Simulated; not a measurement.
# Pt3Ho3Rh3, r2SCAN: a self-consistent calculation at fixed positions

Program: an electronic-structure code (development build), plane waves with its own PAW datasets. The cell is a known structure type with other elements put in, then strained and with its atoms displaced. It was generated, and needn't be a real material.

## Input

Lengths are in Å, energies in eV and positions fractional. Keys for the starting density, mixing and convergence are left out.

```yaml
crystal:
  lattice:
    - [7.02141, -0.008329, 0.026184]
    - [-3.517918, 6.073341, -0.025668]
    - [0.013999, -0.007764, 3.771538]
  atoms:
    - { symbol: Pt, position: [0.347877, 0.676502, 0.968902] }
    - { symbol: Pt, position: [0.635825, 0.307402, 0.010913] }
    - { symbol: Ho, position: [0.583542, 0.989816, 0.525275] }
    - { symbol: Ho, position: [0.361234, 0.372015, 0.463795] }
    - { symbol: Ho, position: [0.969832, 0.593382, 0.530013] }
    - { symbol: Pt, position: [0.024917, 0.975184, 0.476722] }
    - { symbol: Rh, position: [0.260486, 0.020578, 0.927536] }
    - { symbol: Rh, position: [0.689258, 0.700995, 0.96266] }
    - { symbol: Rh, position: [0.975872, 0.226481, 0.999175] }
kpoints:
  mp_grid: { grid: [3, 3, 5], shift: [0.0, 0.0, 0.0] }
magnetization:
  spin_polarized: false
scf:
  occupations: { method: fermi_dirac, width: 0.025 }
  lower_state_search: standard
hamiltonian:
  pseudopotentials: { kind: paw }
  xc: r2scan
basis:
  ecutwfc: 500
```

## Result

- Free energy: -90843.5313 eV per cell, -10093.7257 eV per atom (its zero depends on the PAW datasets)
- Energy extrapolated to zero smearing: -90843.4637 eV per cell
- Valence electrons: 168
- k-points at the start of the run: 23
- Spin: not polarised

Electrons near each atom are the smooth valence density's integral over a sphere (radii in Å: Pt 1.40, Ho 1.40, Rh 1.40). The spheres may overlap, only waves up to 11 Å⁻¹ are summed, and the values aren't ionic charges.

| Atom | Electrons |
|---|---|
| Pt 1 | 17.36 |
| Pt 2 | 17.37 |
| Ho 3 | 19.14 |
| Ho 4 | 19.18 |
| Ho 5 | 19.10 |
| Pt 6 | 17.46 |
| Rh 7 | 16.76 |
| Rh 8 | 16.49 |
| Rh 9 | 16.24 |

Long-wave Fourier components of the smooth valence density, as its integral over the cell times exp(-iG·r), in electrons:

| h k l | d, Å | Re | Im |
|---|---|---|---|
| 1 -1 0 | 6.084 | 5.92 | -5.12 |
| 1 0 0 | 6.072 | -5.31 | -3.61 |
| 0 1 0 | 6.069 | 5.83 | -2.58 |
| 0 0 1 | 3.771 | 3.38 | 10.2 |
| 2 -1 0 | 3.511 | 5.43 | -19.3 |
| 1 -2 0 | 3.509 | 3.32 | 5.06 |
| 1 1 0 | 3.502 | -0.64 | -1.37 |
| 1 -1 1 | 3.218 | -0.08 | 0.14 |
| 1 0 1 | 3.210 | -11.1 | 2.92 |
| 0 1 -1 | 3.209 | 3.40 | -7.16 |
| 0 1 1 | 3.197 | -13.1 | 0.91 |
| 1 0 -1 | 3.197 | -12.3 | 4.93 |
| 1 -1 -1 | 3.193 | -4.73 | 12.7 |
| 2 -2 0 | 3.042 | 4.92 | -3.50 |

This state isn't known to be the ground state.
